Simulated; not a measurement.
# O2Cl2Bi2, a composed functional: a self-consistent calculation at fixed positions

Program: an electronic-structure code (development build), plane waves with its own PAW datasets. The cell is a known structure type with other elements put in, then strained and with its atoms displaced. It was generated, and needn't be a real material.

## Input

Lengths are in Å, energies in eV and positions fractional. Keys for the starting density, mixing and convergence are left out.

```yaml
crystal:
  lattice:
    - [3.717957, 0.046001, -0.062138]
    - [0.046001, 3.900468, 0.068933]
    - [-0.128172, 0.142188, 7.719838]
  atoms:
    - { symbol: O, position: [0.015461, 0.013931, 0.982433] }
    - { symbol: O, position: [0.506386, 0.524731, 0.990068] }
    - { symbol: Cl, position: [0.991737, 0.523804, 0.651516] }
    - { symbol: Cl, position: [0.524683, 0.001542, 0.354223] }
    - { symbol: Bi, position: [0.987733, 0.49968, 0.158738] }
    - { symbol: Bi, position: [0.483393, 0.993141, 0.8374] }
kpoints:
  mp_grid: { grid: [5, 5, 3], shift: [0.5, 0.0, 0.5] }
magnetization:
  spin_polarized: false
scf:
  occupations: { method: fermi_dirac }
  lower_state_search: "off"
hamiltonian:
  pseudopotentials: { kind: paw }
  xc: { exchange: { pbe: 0.83, slater: 0.17 }, correlation: lyp }
basis:
  ecutwfc: 420
```

## Result

- Free energy: -27897.1692 eV per cell, -4649.5282 eV per atom (its zero depends on the PAW datasets)
- Energy extrapolated to zero smearing: -27897.1692 eV per cell
- Valence electrons: 56
- k-points at the start of the run: 38
- Spin: not polarised

Electrons near each atom are the smooth valence density's integral over a sphere (radii in Å: O 0.95, Cl 1.28, Bi 1.40). The spheres may overlap, only waves up to 11 Å⁻¹ are summed, and the values aren't ionic charges.

| Atom | Electrons |
|---|---|
| O 1 | 5.74 |
| O 2 | 5.74 |
| Cl 3 | 6.22 |
| Cl 4 | 6.18 |
| Bi 5 | 12.63 |
| Bi 6 | 12.82 |

Long-wave Fourier components of the smooth valence density, as its integral over the cell times exp(-iG·r), in electrons:

| h k l | d, Å | Re | Im |
|---|---|---|---|
| 0 0 1 | 7.713 | 17.9 | 1.36 |
| 0 1 0 | 3.898 | 0.08 | 1.38 |
| 0 0 2 | 3.856 | -1.22 | 1.62 |
| 1 0 0 | 3.716 | 0.06 | 0.38 |
| 0 1 1 | 3.531 | -1.19 | 8.89 |
| 0 1 -1 | 3.428 | 0.56 | -8.38 |
| 1 0 -1 | 3.393 | -1.45 | 7.11 |
| 1 0 1 | 3.304 | 1.87 | -8.73 |
| 0 1 2 | 2.793 | 0.04 | 19.5 |
| 1 1 0 | 2.724 | -11.7 | -2.35 |
| 1 0 -2 | 2.722 | -0.83 | 17.6 |
| 0 1 -2 | 2.692 | -0.38 | -18.5 |
| 1 -1 0 | 2.656 | -11.1 | -0.65 |
| 1 0 2 | 2.631 | 0.88 | -17.4 |

This state isn't known to be the ground state.
